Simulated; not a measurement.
# As4Be2, PBE: a self-consistent calculation at fixed positions

Program: an electronic-structure code (development build), plane waves with its own PAW datasets. The cell is a known structure type with other elements put in, at an estimated volume. It was generated, and needn't be a real material.

## Input

Lengths are in Å, energies in eV and positions fractional. Keys for the starting density, mixing and convergence are left out.

```yaml
crystal:
  lattice:
    - [3.615804, 0.0, 0.0]
    - [0.0, 3.615804, 0.0]
    - [0.0, 0.0, 7.405656]
  atoms:
    - { symbol: As, position: [0.0, 0.5, 0.33] }
    - { symbol: As, position: [0.5, 0.0, 0.67] }
    - { symbol: As, position: [0.0, 0.0, 0.0] }
    - { symbol: As, position: [0.5, 0.5, 0.0] }
    - { symbol: Be, position: [0.0, 0.5, 0.735] }
    - { symbol: Be, position: [0.5, 0.0, 0.265] }
kpoints:
  mp_grid: { grid: [5, 5, 3], shift: [0.5, 0.5, 0.5] }
magnetization:
  spin_polarized: false
scf:
  occupations: { method: fermi_dirac }
  lower_state_search: "off"
hamiltonian:
  pseudopotentials: { kind: paw }
  xc: pbe
basis:
  ecutwfc: 420
```

## Result

- Free energy: -19606.1952 eV per cell, -3267.6992 eV per atom (its zero depends on the PAW datasets)
- Energy extrapolated to zero smearing: -19606.1326 eV per cell
- Valence electrons: 64
- k-points at the start of the run: 12
- Spin: not polarised

Electrons near each atom are the smooth valence density's integral over a sphere (radii in Å: As 1.40, Be 1.31). The spheres may overlap, only waves up to 11 Å⁻¹ are summed, and the values aren't ionic charges.

| Atom | Electrons |
|---|---|
| As 1 | 13.86 |
| As 2 | 13.86 |
| As 3 | 14.24 |
| As 4 | 14.24 |
| Be 5 | 1.63 |
| Be 6 | 1.63 |

Long-wave Fourier components of the smooth valence density, as its integral over the cell times exp(-iG·r), in electrons:

| h k l | d, Å | Re | Im |
|---|---|---|---|
| 0 0 1 | 7.406 | 14.0 | 0.00 |
| 0 0 2 | 3.703 | 8.86 | 0.00 |
| 0 1 1 | 3.249 | 0.00 | 17.2 |
| 0 1 -1 | 3.249 | 0.00 | -17.2 |
| 1 0 1 | 3.249 | 0.00 | -17.2 |
| 1 0 -1 | 3.249 | 0.00 | 17.2 |
| 0 1 2 | 2.587 | 0.00 | -15.2 |
| 0 1 -2 | 2.587 | 0.00 | 15.2 |
| 1 0 2 | 2.587 | 0.00 | 15.2 |
| 1 0 -2 | 2.587 | 0.00 | -15.2 |
| 1 1 0 | 2.557 | -0.38 | 0.00 |
| 1 -1 0 | 2.557 | -0.38 | 0.00 |
| 0 0 3 | 2.469 | 34.8 | 0.00 |
| 1 1 1 | 2.417 | 25.2 | 0.00 |

This state isn't known to be the ground state.
